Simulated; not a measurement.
# Al3Y3Ge2Ni, r2SCAN: a self-consistent calculation at fixed positions

Program: an electronic-structure code (development build), plane waves with its own PAW datasets. The cell is disordered. It was generated, and needn't be a real material.

## Input

Lengths are in Å, energies in eV and positions fractional. Keys for the starting density, mixing and convergence are left out.

```yaml
crystal:
  lattice:
    - [5.88077, -0.122078, 1.231012]
    - [-0.098997, 5.144435, 0.225712]
    - [1.126607, -1.136807, 6.187475]
  atoms:
    - { symbol: Al, position: [0.288526, 0.900796, 0.611867] }
    - { symbol: Al, position: [0.028518, 0.759921, 0.264181] }
    - { symbol: Al, position: [0.751291, 0.472117, 0.457371] }
    - { symbol: "Y", position: [0.783962, 0.065829, 0.678875] }
    - { symbol: "Y", position: [0.032103, 0.189727, 0.037132] }
    - { symbol: "Y", position: [0.425936, 0.621989, 0.884451] }
    - { symbol: Ge, position: [0.643779, 0.885947, 0.269977] }
    - { symbol: Ge, position: [0.578862, 0.429211, 0.183645] }
    - { symbol: Ni, position: [0.280433, 0.117085, 0.31374] }
kpoints:
  mp_grid: { grid: [3, 4, 3], shift: [0.0, 0.0, 0.5] }
magnetization:
  spin_polarized: false
scf:
  occupations: { method: fermi_dirac }
  lower_state_search: "off"
hamiltonian:
  pseudopotentials: { kind: paw }
  xc: r2scan
basis:
  ecutwfc: 500
```

## Result

- Free energy: -27648.6753 eV per cell, -3072.0750 eV per atom (its zero depends on the PAW datasets)
- Energy extrapolated to zero smearing: -27648.5734 eV per cell
- Valence electrons: 88
- k-points at the start of the run: 19
- Spin: not polarised

Electrons near each atom are the smooth valence density's integral over a sphere (radii in Å: Al 1.40, Y 1.40, Ge 1.40, Ni 1.38). The spheres may overlap, only waves up to 11 Å⁻¹ are summed, and the values aren't ionic charges.

| Atom | Electrons |
|---|---|
| Al 1 | 2.28 |
| Al 2 | 2.58 |
| Al 3 | 2.55 |
| Y 4 | 9.02 |
| Y 5 | 9.15 |
| Y 6 | 9.11 |
| Ge 7 | 13.35 |
| Ge 8 | 13.35 |
| Ni 9 | 17.79 |

Long-wave Fourier components of the smooth valence density, as its integral over the cell times exp(-iG·r), in electrons:

| h k l | d, Å | Re | Im |
|---|---|---|---|
| 0 0 1 | 5.870 | 4.59 | -28.8 |
| 1 0 0 | 5.571 | -17.6 | 1.90 |
| 1 0 1 | 5.105 | -4.32 | 11.9 |
| 0 1 0 | 5.099 | 14.6 | -10.9 |
| 0 1 -1 | 4.142 | -5.16 | 6.07 |
| 1 1 0 | 3.807 | 0.53 | -11.8 |
| 1 -1 1 | 3.798 | -12.5 | -5.61 |
| 1 -1 0 | 3.718 | 18.0 | 4.19 |
| 0 1 1 | 3.612 | -20.4 | -7.38 |
| 1 0 -1 | 3.448 | 3.04 | -12.0 |
| 1 1 1 | 3.443 | 3.59 | 13.1 |
| 1 0 2 | 3.123 | 33.1 | -10.1 |
| 1 1 -1 | 2.992 | 22.1 | -20.9 |
| 2 0 1 | 2.986 | -0.33 | 1.10 |

This state isn't known to be the ground state.
